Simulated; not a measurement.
# NOH, a composed functional: a self-consistent calculation at fixed positions

Program: an electronic-structure code (development build), plane waves with its own PAW datasets. The system is an isolated atom, molecule or cluster in a periodic box.

## Input

Lengths are in Å, energies in eV and positions fractional. Keys for the starting density, mixing and convergence are left out.

```yaml
crystal:
  lattice:
    - [10.756581, 0.0, 0.0]
    - [0.0, 10.199357, 0.0]
    - [0.0, 0.0, 10.371708]
  atoms:
    - { symbol: "N", position: [0.483090949, 0.507503005, 0.547918921] }
    - { symbol: O, position: [0.435905531, 0.540279572, 0.452081079] }
    - { symbol: H, position: [0.564094469, 0.459720428, 0.54129871] }
kpoints:
  mp_grid: { grid: [1, 1, 1], shift: [0.0, 0.0, 0.0] }
magnetization:
  spin_polarized: false
scf:
  occupations: { method: fermi_dirac }
  lower_state_search: "off"
hamiltonian:
  pseudopotentials: { kind: paw }
  xc: { exchange: { slater: 0.12, rpbe: 0.88 }, correlation: lda }
basis:
  ecutwfc: 420
```

## Result

- Free energy: -977.4767 eV per cell, -325.8256 eV per atom (its zero depends on the PAW datasets)
- Energy extrapolated to zero smearing: -977.4724 eV per cell
- Valence electrons: 12
- k-points at the start of the run: 1
- Spin: not polarised

Electrons near each atom are the smooth valence density's integral over a sphere (radii in Å: N 1.02, O 0.95, H 0.66). The spheres may overlap, only waves up to 11 Å⁻¹ are summed, and the values aren't ionic charges.

| Atom | Electrons |
|---|---|
| N 1 | 5.83 |
| O 2 | 6.04 |
| H 3 | 1.02 |

Long-wave Fourier components of the smooth valence density, as its integral over the cell times exp(-iG·r), in electrons:

| h k l | d, Å | Re | Im |
|---|---|---|---|
| 1 0 0 | 10.757 | -11.0 | -2.57 |
| 0 0 1 | 10.372 | -11.0 | -0.07 |
| 0 1 0 | 10.199 | -11.4 | 1.53 |
| 1 0 1 | 7.466 | 9.56 | 2.32 |
| 1 0 -1 | 7.466 | 10.7 | 2.39 |
| 1 1 0 | 7.401 | 11.2 | 1.04 |
| 1 -1 0 | 7.401 | 9.77 | 3.80 |
| 0 1 1 | 7.272 | 10.8 | -1.38 |
| 0 1 -1 | 7.272 | 10.0 | -1.44 |
| 1 1 1 | 6.025 | -10.1 | -1.03 |
| 1 1 -1 | 6.025 | -10.4 | -0.88 |
| 1 -1 1 | 6.025 | -8.07 | -3.28 |
| 1 -1 -1 | 6.025 | -9.85 | -3.69 |
| 2 0 0 | 5.378 | 8.53 | 4.38 |

This state isn't known to be the ground state.
